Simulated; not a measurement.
# SnAgF5Cl, PBE: a self-consistent calculation at fixed positions

Program: an electronic-structure code (development build), plane waves with its own PAW datasets. The cell is a crystal's, with a point defect. It was generated, and needn't be a real material.

## Input

Lengths are in Å, energies in eV and positions fractional. Keys for the starting density, mixing and convergence are left out.

```yaml
crystal:
  lattice:
    - [2.832502, 4.829969, -0.098491]
    - [-2.908909, 4.874083, -0.028056]
    - [-0.035879, -3.298319, 4.901689]
  atoms:
    - { symbol: Sn, position: [0.988277, 0.009461, 0.01091] }
    - { symbol: Ag, position: [0.501206, 0.505538, 0.50217] }
    - { symbol: F, position: [0.415282, 0.803633, 0.237992] }
    - { symbol: Cl, position: [0.0089, 0.427655, 0.250115] }
    - { symbol: F, position: [0.828829, 0.016313, 0.261664] }
    - { symbol: F, position: [0.565142, 0.20186, 0.760001] }
    - { symbol: F, position: [0.968454, 0.573283, 0.746738] }
    - { symbol: F, position: [0.191955, 0.9669, 0.750398] }
kpoints:
  mp_grid: { grid: [4, 4, 4], shift: [0.5, 0.5, 0.5] }
magnetization:
  spin_polarized: true
scf:
  occupations: { method: fermi_dirac }
hamiltonian:
  pseudopotentials: { kind: paw }
  xc: pbe
total_charge: 2
basis:
  ecutwfc: 420
```

## Result

- Free energy: -18737.9126 eV per cell, -2342.2391 eV per atom (its zero depends on the PAW datasets)
- Energy extrapolated to zero smearing: -18737.7972 eV per cell
- Valence electrons: 73
- k-points at the start of the run: 32
- Spin: collinear
- Total spin moment of the cell: about 2.8 μB

Electrons near each atom are the smooth valence density's integral over a sphere (radii in Å: Sn 1.40, Ag 1.40, F 0.96, Cl 1.28). The spheres may overlap, only waves up to 11 Å⁻¹ are summed, and the values aren't ionic charges. The spin moments are the program's own, from other spheres that don't overlap.

| Atom | Electrons | Spin moment, μB |
|---|---|---|
| Sn 1 | 12.23 | -0.01 |
| Ag 2 | 17.30 | 0.60 |
| F 3 | 6.49 | 0.31 |
| Cl 4 | 6.06 | 0.38 |
| F 5 | 6.52 | 0.27 |
| F 6 | 6.47 | 0.33 |
| F 7 | 6.47 | 0.32 |
| F 8 | 6.44 | 0.41 |

Long-wave Fourier components of the smooth valence density, as its integral over the cell times exp(-iG·r), in electrons:

| h k l | d, Å | Re | Im |
|---|---|---|---|
| 0 0 1 | 4.857 | -4.76 | 0.64 |
| 0 1 0 | 4.720 | 1.21 | 0.97 |
| 1 1 -1 | 4.639 | 0.48 | 2.91 |
| 1 0 0 | 4.601 | 0.12 | 0.74 |
| 1 0 -1 | 4.136 | 19.3 | 0.72 |
| 0 1 -1 | 4.093 | 19.4 | 1.45 |
| 1 1 0 | 3.989 | 22.6 | -0.71 |
| 0 1 1 | 2.951 | 24.6 | -3.76 |
| 1 1 -2 | 2.950 | 22.9 | 0.34 |
| 1 0 1 | 2.877 | 22.4 | 0.40 |
| 1 -1 0 | 2.870 | 8.31 | -1.04 |
| 1 2 -1 | 2.837 | 8.28 | -3.02 |
| 2 1 -1 | 2.798 | 3.50 | 2.54 |
| 1 0 -2 | 2.545 | -5.87 | 1.15 |

This state isn't known to be the ground state.
